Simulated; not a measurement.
# Pd4Bi4Zn2, PBEsol: a self-consistent calculation at fixed positions

Program: an electronic-structure code (development build), plane waves with its own PAW datasets. The cell is a known structure type with other elements put in, at an estimated volume. It was generated, and needn't be a real material.

## Input

Lengths are in Å, energies in eV and positions fractional. Keys for the starting density, mixing and convergence are left out.

```yaml
crystal:
  lattice:
    - [0.0, 0.0, 6.186854]
    - [6.251, -3.176773, 3.093427]
    - [6.251, 3.176773, -3.093427]
  atoms:
    - { symbol: Pd, position: [0.29327, 0.07086, 0.6574] }
    - { symbol: Pd, position: [0.70673, 0.92914, 0.3426] }
    - { symbol: Pd, position: [0.20673, 0.6574, 0.07086] }
    - { symbol: Pd, position: [0.79327, 0.3426, 0.92914] }
    - { symbol: Bi, position: [0.28871, 0.82502, 0.40244] }
    - { symbol: Bi, position: [0.71129, 0.17498, 0.59756] }
    - { symbol: Bi, position: [0.21129, 0.40244, 0.82502] }
    - { symbol: Bi, position: [0.78871, 0.59756, 0.17498] }
    - { symbol: Zn, position: [0.25, 0.5, 0.5] }
    - { symbol: Zn, position: [0.75, 0.5, 0.5] }
kpoints:
  mp_grid: { grid: [4, 3, 3], shift: [0.0, 0.0, 0.0] }
magnetization:
  spin_polarized: false
scf:
  occupations: { method: cold, width: 0.0136 }
  lower_state_search: "off"
hamiltonian:
  pseudopotentials: { kind: paw }
  xc: pbesol
basis:
  ecutwfc: 420
```

## Result

- Free energy: -83151.5324 eV per cell, -8315.1532 eV per atom (its zero depends on the PAW datasets)
- Energy extrapolated to zero smearing: -83151.5324 eV per cell
- Valence electrons: 156
- k-points at the start of the run: 14
- Spin: not polarised

Electrons near each atom are the smooth valence density's integral over a sphere (radii in Å: Pd 1.40, Bi 1.40, Zn 1.40). The spheres may overlap, only waves up to 11 Å⁻¹ are summed, and the values aren't ionic charges.

| Atom | Electrons |
|---|---|
| Pd 1 | 17.00 |
| Pd 2 | 17.00 |
| Pd 3 | 17.00 |
| Pd 4 | 17.00 |
| Bi 5 | 12.87 |
| Bi 6 | 12.87 |
| Bi 7 | 12.87 |
| Bi 8 | 12.87 |
| Zn 9 | 11.80 |
| Zn 10 | 11.80 |

Long-wave Fourier components of the smooth valence density, as its integral over the cell times exp(-iG·r), in electrons:

| h k l | d, Å | Re | Im |
|---|---|---|---|
| 0 1 1 | 6.251 | 20.0 | 0.00 |
| 0 0 1 | 5.664 | -18.9 | 0.00 |
| 0 1 0 | 5.664 | -18.9 | 0.00 |
| 1 1 1 | 3.616 | 14.5 | 0.00 |
| 1 -1 -1 | 3.616 | -14.5 | 0.00 |
| 1 0 -2 | 3.616 | 14.5 | 0.00 |
| 1 2 0 | 3.616 | -14.5 | 0.00 |
| 0 1 2 | 3.485 | -24.9 | 0.00 |
| 0 2 1 | 3.485 | -24.9 | 0.00 |
| 0 1 -1 | 3.177 | -53.7 | 0.00 |
| 0 2 2 | 3.126 | -60.4 | 0.00 |
| 2 1 -1 | 3.093 | 63.0 | 0.00 |
| 0 0 2 | 2.832 | 17.7 | 0.00 |
| 0 2 0 | 2.832 | 17.7 | 0.00 |

This state isn't known to be the ground state.
